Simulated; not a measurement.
# Ni4As4S4P, PBEsol: a self-consistent calculation at fixed positions

Program: an electronic-structure code (development build), plane waves with its own PAW datasets. The cell is a crystal's, with a point defect. It was generated, and needn't be a real material.

## Input

Lengths are in Å, energies in eV and positions fractional. Keys for the starting density, mixing and convergence are left out.

```yaml
crystal:
  lattice:
    - [5.76439, 0.193319, 0.00789]
    - [0.193319, 5.759657, -0.001106]
    - [0.00789, -0.001106, 5.919589]
  atoms:
    - { symbol: Ni, position: [0.002645, 0.972983, 0.968421] }
    - { symbol: Ni, position: [0.534938, 0.019711, 0.498757] }
    - { symbol: Ni, position: [0.488063, 0.493158, 0.027039] }
    - { symbol: Ni, position: [0.02768, 0.474836, 0.50245] }
    - { symbol: As, position: [0.630087, 0.64375, 0.60875] }
    - { symbol: As, position: [0.830072, 0.38689, 0.144407] }
    - { symbol: As, position: [0.135888, 0.868363, 0.372099] }
    - { symbol: As, position: [0.382608, 0.192939, 0.900866] }
    - { symbol: S, position: [0.390251, 0.379852, 0.395188] }
    - { symbol: S, position: [0.118722, 0.675645, 0.903845] }
    - { symbol: S, position: [0.895596, 0.114994, 0.633607] }
    - { symbol: S, position: [0.618782, 0.874155, 0.14058] }
    - { symbol: P, position: [0.289273, 0.836304, 0.097468] }
kpoints:
  mp_grid: { grid: [3, 3, 3], shift: [0.0, 0.0, 0.5] }
magnetization:
  spin_polarized: false
scf:
  occupations: { method: fermi_dirac }
  lower_state_search: "off"
hamiltonian:
  pseudopotentials: { kind: paw }
  xc: pbesol
total_charge: -1
basis:
  ecutwfc: 420
```

## Result

- Free energy: -46733.2311 eV per cell, -3594.8639 eV per atom (its zero depends on the PAW datasets)
- Energy extrapolated to zero smearing: -46733.1226 eV per cell
- Valence electrons: 162
- k-points at the start of the run: 14
- Spin: not polarised

Electrons near each atom are the smooth valence density's integral over a sphere (radii in Å: Ni 1.38, As 1.40, S 1.32, P 1.39). The spheres may overlap, only waves up to 11 Å⁻¹ are summed, and the values aren't ionic charges.

| Atom | Electrons |
|---|---|
| Ni 1 | 18.96 |
| Ni 2 | 17.97 |
| Ni 3 | 18.65 |
| Ni 4 | 17.82 |
| As 5 | 14.04 |
| As 6 | 14.11 |
| As 7 | 14.79 |
| As 8 | 14.43 |
| S 9 | 5.48 |
| S 10 | 6.45 |
| S 11 | 5.44 |
| S 12 | 5.73 |
| P 13 | 7.51 |

Long-wave Fourier components of the smooth valence density, as its integral over the cell times exp(-iG·r), in electrons:

| h k l | d, Å | Re | Im |
|---|---|---|---|
| 0 0 1 | 5.920 | 1.92 | -5.82 |
| 1 0 0 | 5.755 | -4.32 | -2.19 |
| 0 1 0 | 5.750 | -1.49 | 0.95 |
| 1 1 0 | 4.211 | 6.34 | -3.68 |
| 1 0 1 | 4.132 | -3.22 | -11.3 |
| 0 1 -1 | 4.126 | -2.76 | -14.8 |
| 0 1 1 | 4.123 | 1.44 | -6.27 |
| 1 0 -1 | 4.121 | -2.07 | 1.18 |
| 1 -1 0 | 3.938 | 2.43 | -16.5 |
| 1 1 1 | 3.434 | 35.6 | -8.28 |
| 1 1 -1 | 3.429 | 46.5 | 15.4 |
| 1 -1 1 | 3.282 | 33.6 | 3.03 |
| 1 -1 -1 | 3.275 | 42.7 | -29.2 |
| 0 0 2 | 2.960 | 56.0 | -1.27 |

This state isn't known to be the ground state.
